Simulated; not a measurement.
# YCuGa3, PBE: a self-consistent calculation at fixed positions

Program: an electronic-structure code (development build), plane waves with its own PAW datasets. The cell is a known structure type with other elements put in, then strained and with its atoms displaced. It was generated, and needn't be a real material.

## Input

Lengths are in Å, energies in eV and positions fractional. Keys for the starting density, mixing and convergence are left out.

```yaml
crystal:
  lattice:
    - [-0.011378, 4.057538, -0.066775]
    - [4.056435, -0.011378, 0.063133]
    - [1.94181, 2.108455, -5.306614]
  atoms:
    - { symbol: "Y", position: [0.090606, 0.101306, 0.777892] }
    - { symbol: Cu, position: [0.498405, 0.486995, 0.984521] }
    - { symbol: Ga, position: [0.882629, 0.384142, 0.261322] }
    - { symbol: Ga, position: [0.378519, 0.860216, 0.254547] }
    - { symbol: Ga, position: [0.744888, 0.735825, 0.514826] }
kpoints:
  mp_grid: { grid: [5, 5, 4], shift: [0.0, 0.0, 0.0] }
magnetization:
  spin_polarized: false
scf:
  occupations: { method: fermi_dirac }
  lower_state_search: "off"
hamiltonian:
  pseudopotentials: { kind: paw }
  xc: pbe
basis:
  ecutwfc: 420
```

## Result

- Free energy: -21824.8272 eV per cell, -4364.9654 eV per atom (its zero depends on the PAW datasets)
- Energy extrapolated to zero smearing: -21824.8082 eV per cell
- Valence electrons: 69
- k-points at the start of the run: 51
- Spin: not polarised

Electrons near each atom are the smooth valence density's integral over a sphere (radii in Å: Y 1.40, Cu 1.40, Ga 1.40). The spheres may overlap, only waves up to 11 Å⁻¹ are summed, and the values aren't ionic charges.

| Atom | Electrons |
|---|---|
| Y 1 | 8.86 |
| Cu 2 | 18.79 |
| Ga 3 | 12.29 |
| Ga 4 | 12.27 |
| Ga 5 | 12.44 |

Long-wave Fourier components of the smooth valence density, as its integral over the cell times exp(-iG·r), in electrons:

| h k l | d, Å | Re | Im |
|---|---|---|---|
| 0 0 1 | 5.301 | 6.26 | -11.7 |
| 1 0 1 | 3.830 | -12.6 | -7.51 |
| 0 1 0 | 3.827 | -12.6 | 6.02 |
| 0 1 1 | 3.749 | -9.55 | -7.18 |
| 1 0 0 | 3.748 | -10.6 | 6.30 |
| 1 -1 0 | 2.875 | 10.3 | -0.26 |
| 1 1 1 | 2.861 | 10.0 | 5.05 |
| 1 0 2 | 2.708 | -15.6 | 10.1 |
| 0 1 -1 | 2.705 | -14.9 | -13.0 |
| 0 0 2 | 2.650 | 0.78 | 4.32 |
| 0 1 2 | 2.625 | -13.4 | 6.82 |
| 1 0 -1 | 2.623 | -14.3 | -11.3 |
| 1 -1 1 | 2.576 | 7.39 | 22.4 |
| 1 1 2 | 2.519 | 6.42 | 24.5 |

This state isn't known to be the ground state.
